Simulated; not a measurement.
# Mo4Mg2Tl2, r2SCAN: a self-consistent calculation at fixed positions

Program: an electronic-structure code (development build), plane waves with its own PAW datasets. The cell is a known structure type with other elements put in, at an estimated volume. It was generated, and needn't be a real material.

## Input

Lengths are in Å, energies in eV and positions fractional. Keys for the starting density, mixing and convergence are left out.

```yaml
crystal:
  lattice:
    - [2.28231646, 3.95308753, 0.0]
    - [-2.28231646, 3.95308753, 0.0]
    - [0.0, 0.0, 8.85631053]
  atoms:
    - { symbol: Mo, position: [0.3333, 0.3334, 0.08837] }
    - { symbol: Mo, position: [0.6666, 0.6667, 0.58837] }
    - { symbol: Mo, position: [0.3333, 0.3334, 0.41163] }
    - { symbol: Mo, position: [0.6667, 0.6667, 0.91163] }
    - { symbol: Mg, position: [0.6667, 0.6666, 0.25] }
    - { symbol: Mg, position: [0.3334, 0.3333, 0.75] }
    - { symbol: Tl, position: [0.0, 0.0, 0.0] }
    - { symbol: Tl, position: [0.0, 0.0, 0.5] }
kpoints:
  mp_grid: { grid: [5, 5, 2], shift: [0.0, 0.0, 0.0] }
magnetization:
  spin_polarized: false
scf:
  occupations: { method: fermi_dirac, width: 0.0623 }
  lower_state_search: "off"
hamiltonian:
  pseudopotentials: { kind: paw }
  xc: r2scan
basis:
  ecutwfc: 500
```

## Result

- Free energy: -46633.9588 eV per cell, -5829.2449 eV per atom (its zero depends on the PAW datasets)
- Energy extrapolated to zero smearing: -46633.9003 eV per cell
- Valence electrons: 102
- k-points at the start of the run: 26
- Spin: not polarised

Electrons near each atom are the smooth valence density's integral over a sphere (radii in Å: Mo 1.40, Mg 1.40, Tl 1.40). The spheres may overlap, only waves up to 11 Å⁻¹ are summed, and the values aren't ionic charges.

| Atom | Electrons |
|---|---|
| Mo 1 | 12.54 |
| Mo 2 | 12.54 |
| Mo 3 | 12.54 |
| Mo 4 | 12.54 |
| Mg 5 | 9.02 |
| Mg 6 | 9.02 |
| Tl 7 | 11.66 |
| Tl 8 | 11.66 |

Long-wave Fourier components of the smooth valence density, as its integral over the cell times exp(-iG·r), in electrons:

| h k l | d, Å | Re | Im |
|---|---|---|---|
| 0 0 2 | 4.428 | 21.0 | 0.00 |
| 0 1 0 | 3.953 | -9.86 | 0.00 |
| 1 0 0 | 3.953 | -9.86 | 0.00 |
| 1 1 0 | 3.953 | -9.86 | 0.00 |
| 0 1 1 | 3.610 | -3.37 | 0.01 |
| 0 1 -1 | 3.610 | 3.37 | -0.01 |
| 1 0 1 | 3.610 | -3.37 | 0.00 |
| 1 0 -1 | 3.610 | 3.38 | 0.01 |
| 1 1 1 | 3.610 | 3.37 | 0.00 |
| 1 1 -1 | 3.610 | -3.38 | 0.01 |
| 0 1 2 | 2.949 | 13.9 | 0.00 |
| 0 1 -2 | 2.949 | 13.9 | 0.00 |
| 1 0 2 | 2.949 | 13.9 | 0.00 |
| 1 0 -2 | 2.949 | 13.9 | -0.01 |

This state isn't known to be the ground state.
